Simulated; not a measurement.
# Ca4Cu2O6, r2SCAN: a self-consistent calculation at fixed positions

Program: an electronic-structure code (development build), plane waves with its own PAW datasets. The cell is strained, with displaced atoms. It was generated, and needn't be a real material.

## Input

Lengths are in Å, energies in eV and positions fractional. Keys for the starting density, mixing and convergence are left out.

```yaml
crystal:
  lattice:
    - [-0.06109, 0.158556, 6.359905]
    - [0.083385, -3.876611, -0.091928]
    - [6.116025, 1.763637, -1.601368]
  atoms:
    - { symbol: Ca, position: [0.322277, 0.152326, 0.299154] }
    - { symbol: Ca, position: [0.812971, 0.138844, 0.285355] }
    - { symbol: Ca, position: [0.176393, 0.86775, 0.695099] }
    - { symbol: Ca, position: [0.658982, 0.830723, 0.703833] }
    - { symbol: Cu, position: [0.017129, 0.451482, 0.99846] }
    - { symbol: Cu, position: [0.503133, 0.547073, 0.011752] }
    - { symbol: O, position: [0.424749, 0.377467, 0.673724] }
    - { symbol: O, position: [0.914412, 0.316523, 0.649101] }
    - { symbol: O, position: [0.088807, 0.663591, 0.345347] }
    - { symbol: O, position: [0.551416, 0.659779, 0.305653] }
    - { symbol: O, position: [0.99105, 0.994797, 0.986142] }
    - { symbol: O, position: [0.490767, 0.026275, 0.002992] }
kpoints:
  mp_grid: { grid: [3, 5, 3], shift: [0.5, 0.0, 0.0] }
magnetization:
  spin_polarized: false
scf:
  occupations: { method: fermi_dirac }
  lower_state_search: "off"
hamiltonian:
  pseudopotentials: { kind: paw }
  xc: r2scan
basis:
  ecutwfc: 500
```

## Result

- Free energy: -23972.3621 eV per cell, -1997.6968 eV per atom (its zero depends on the PAW datasets)
- Energy extrapolated to zero smearing: -23972.3178 eV per cell
- Valence electrons: 114
- k-points at the start of the run: 23
- Spin: not polarised

Electrons near each atom are the smooth valence density's integral over a sphere (radii in Å: Ca 1.40, Cu 1.40, O 0.95). The spheres may overlap, only waves up to 11 Å⁻¹ are summed, and the values aren't ionic charges.

| Atom | Electrons |
|---|---|
| Ca 1 | 8.63 |
| Ca 2 | 8.62 |
| Ca 3 | 8.67 |
| Ca 4 | 8.62 |
| Cu 5 | 19.03 |
| Cu 6 | 19.35 |
| O 7 | 5.69 |
| O 8 | 5.63 |
| O 9 | 5.66 |
| O 10 | 5.72 |
| O 11 | 5.77 |
| O 12 | 5.75 |

Long-wave Fourier components of the smooth valence density, as its integral over the cell times exp(-iG·r), in electrons:

| h k l | d, Å | Re | Im |
|---|---|---|---|
| 0 0 1 | 6.137 | 25.6 | -1.36 |
| 1 0 0 | 6.125 | -2.03 | -2.72 |
| 1 0 -1 | 5.061 | -0.88 | -2.01 |
| 1 0 1 | 3.853 | -1.27 | 1.95 |
| 0 1 0 | 3.737 | -15.3 | -0.16 |
| 0 1 -1 | 3.647 | -13.7 | -1.53 |
| 1 -1 0 | 3.368 | 1.75 | 11.3 |
| 1 1 -1 | 3.198 | -3.52 | -6.21 |
| 1 0 -2 | 3.093 | 1.87 | -5.07 |
| 2 0 -1 | 3.088 | 31.9 | -2.91 |
| 1 -1 1 | 3.073 | 2.32 | 9.76 |
| 0 0 2 | 3.069 | 9.69 | -3.21 |
| 2 0 0 | 3.063 | 35.1 | -2.98 |
| 1 1 0 | 3.038 | 2.40 | -7.64 |

This state isn't known to be the ground state.
